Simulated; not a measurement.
# Cl8Ti4H4, PBE +U: a self-consistent calculation at fixed positions

Program: an electronic-structure code (development build), plane waves with its own PAW datasets. The cell is a known structure type with other elements put in, at an estimated volume. It was generated, and needn't be a real material.

## Input

Lengths are in Å, energies in eV and positions fractional. Keys for the starting density, mixing and convergence are left out.

```yaml
crystal:
  lattice:
    - [4.03281281, 0.0, 0.0]
    - [4.03281382, -16.36693606, 0.0]
    - [0.0, 0.0, -5.06720336]
  atoms:
    - { symbol: Cl, position: [0.074, 0.426, 0.718] }
    - { symbol: Cl, position: [0.074, 0.926, 0.718] }
    - { symbol: Cl, position: [0.926, 0.074, 0.218] }
    - { symbol: Cl, position: [0.926, 0.574, 0.218] }
    - { symbol: Cl, position: [0.294, 0.206, 0.736] }
    - { symbol: Cl, position: [0.294, 0.706, 0.736] }
    - { symbol: Cl, position: [0.706, 0.294, 0.236] }
    - { symbol: Cl, position: [0.706, 0.794, 0.236] }
    - { symbol: Ti, position: [0.678, 0.322, 0.75], spin: 1.0 }
    - { symbol: Ti, position: [0.678, 0.822, 0.75], spin: 1.0 }
    - { symbol: Ti, position: [0.322, 0.178, 0.25], spin: -1.0 }
    - { symbol: Ti, position: [0.322, 0.678, 0.25], spin: -1.0 }
    - { symbol: H, position: [0.523, 0.477, 0.542] }
    - { symbol: H, position: [0.523, 0.977, 0.542] }
    - { symbol: H, position: [0.477, 0.023, 0.042] }
    - { symbol: H, position: [0.477, 0.523, 0.042] }
  symmetry: { detect: false, time_reversal: true }
kpoints:
  mp_grid: { grid: [5, 2, 4], shift: [0.0, 0.5, 0.5] }
magnetization:
  spin_polarized: true
scf:
  occupations: { method: cold, width: 0.0108 }
  lower_state_search: "off"
hamiltonian:
  pseudopotentials: { kind: paw }
  xc: pbe
  hubbard:
    projectors: all-electron-ortho-atomic
    sites: [{ species: Ti, l: d, u_eff: 5.36 }]
basis:
  ecutwfc: 420
```

## Result

- Free energy: -18696.0854 eV per cell, -1168.5053 eV per atom (its zero depends on the PAW datasets)
- Energy extrapolated to zero smearing: -18696.0854 eV per cell
- Valence electrons: 108
- k-points at the start of the run: 20
- Spin: collinear
- Total spin moment of the cell: about 0.0 μB

Electrons near each atom are the smooth valence density's integral over a sphere (radii in Å: Cl 1.28, Ti 1.40, H 0.66). The spheres may overlap, only waves up to 11 Å⁻¹ are summed, and the values aren't ionic charges. The spin moments are the program's own, from other spheres that don't overlap.

| Atom | Electrons | Spin moment, μB |
|---|---|---|
| Cl 1 | 6.21 | -0.08 |
| Cl 2 | 6.21 | -0.08 |
| Cl 3 | 6.21 | 0.08 |
| Cl 4 | 6.21 | 0.08 |
| Cl 5 | 6.31 | -0.01 |
| Cl 6 | 6.31 | -0.01 |
| Cl 7 | 6.31 | 0.01 |
| Cl 8 | 6.31 | 0.01 |
| Ti 9 | 10.51 | 1.56 |
| Ti 10 | 10.51 | 1.56 |
| Ti 11 | 10.51 | -1.56 |
| Ti 12 | 10.51 | -1.56 |
| H 13 | 0.47 | -0.65 |
| H 14 | 0.47 | -0.65 |
| H 15 | 0.47 | 0.65 |
| H 16 | 0.47 | 0.65 |

Long-wave Fourier components of the smooth valence density, as its integral over the cell times exp(-iG·r), in electrons:

| h k l | d, Å | Re | Im |
|---|---|---|---|
| 0 2 0 | 8.184 | -29.4 | 0.00 |
| 0 2 1 | 4.308 | -33.9 | -3.27 |
| 0 2 -1 | 4.308 | 33.9 | -3.27 |
| 0 4 0 | 4.092 | -2.78 | 0.00 |
| 1 2 0 | 3.916 | -5.88 | 0.00 |
| 1 0 0 | 3.916 | -5.88 | 0.00 |
| 1 4 0 | 3.243 | 41.5 | 0.00 |
| 1 -2 0 | 3.243 | 41.5 | 0.00 |
| 0 4 1 | 3.183 | 1.56 | -5.47 |
| 0 4 -1 | 3.183 | -1.56 | -5.47 |
| 1 2 1 | 3.098 | 6.17 | -2.33 |
| 1 2 -1 | 3.098 | -6.17 | -2.33 |
| 1 0 1 | 3.098 | -6.17 | 2.33 |
| 1 0 -1 | 3.098 | 6.17 | 2.33 |

This state isn't known to be the ground state.
